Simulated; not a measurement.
# EuSn3, PBE: a self-consistent calculation at fixed positions

Program: an electronic-structure code (development build), plane waves with its own PAW datasets. The cell is a known structure type with other elements put in, then strained and with its atoms displaced. It was generated, and needn't be a real material.

## Input

Lengths are in Å, energies in eV and positions fractional. Keys for the starting density, mixing and convergence are left out.

```yaml
crystal:
  lattice:
    - [4.754953, 0.072979, -0.06298]
    - [0.072979, 4.973948, 0.048079]
    - [-0.06298, 0.048079, 4.864398]
  atoms:
    - { symbol: Eu, position: [0.053596, 0.003896, 0.011441] }
    - { symbol: Sn, position: [0.953244, 0.523583, 0.435605] }
    - { symbol: Sn, position: [0.489301, 0.05966, 0.503153] }
    - { symbol: Sn, position: [0.500141, 0.475216, 0.05432] }
kpoints:
  mp_grid: { grid: [4, 4, 4], shift: [0.0, 0.0, 0.0] }
magnetization:
  spin_polarized: true
scf:
  occupations: { method: tetrahedron }
hamiltonian:
  pseudopotentials: { kind: paw }
  xc: pbe
basis:
  ecutwfc: 420
```

## Result

- Free energy: -26840.4807 eV per cell, -6710.1202 eV per atom (its zero depends on the PAW datasets)
- Valence electrons: 59
- k-points at the start of the run: 36
- Spin: collinear
- Total spin moment of the cell: about 7.0 μB

Electrons near each atom are the smooth valence density's integral over a sphere (radii in Å: Eu 1.40, Sn 1.40). The spheres may overlap, only waves up to 11 Å⁻¹ are summed, and the values aren't ionic charges. The spin moments are the program's own, from other spheres that don't overlap.

| Atom | Electrons | Spin moment, μB |
|---|---|---|
| Eu 1 | 14.83 | 6.75 |
| Sn 2 | 12.22 | 0.00 |
| Sn 3 | 12.19 | 0.01 |
| Sn 4 | 12.26 | 0.00 |

Long-wave Fourier components of the smooth valence density, as its integral over the cell times exp(-iG·r), in electrons:

| h k l | d, Å | Re | Im |
|---|---|---|---|
| 0 1 0 | 4.971 | 1.66 | -4.49 |
| 0 0 1 | 4.862 | 2.38 | -8.79 |
| 1 0 0 | 4.752 | 0.96 | -1.92 |
| 0 1 1 | 3.512 | 2.25 | 6.48 |
| 1 1 0 | 3.489 | 1.44 | -1.02 |
| 1 0 -1 | 3.445 | 1.85 | -4.07 |
| 0 1 -1 | 3.442 | 1.99 | -5.42 |
| 1 -1 0 | 3.384 | 2.79 | -12.4 |
| 1 0 1 | 3.354 | 3.32 | -6.58 |
| 1 1 -1 | 2.842 | 30.5 | -3.12 |
| 1 1 1 | 2.827 | 29.7 | -3.73 |
| 1 -1 -1 | 2.821 | 31.1 | 2.96 |
| 1 -1 1 | 2.736 | 26.5 | 1.74 |
| 0 2 0 | 2.486 | 25.9 | -4.99 |

This state isn't known to be the ground state.
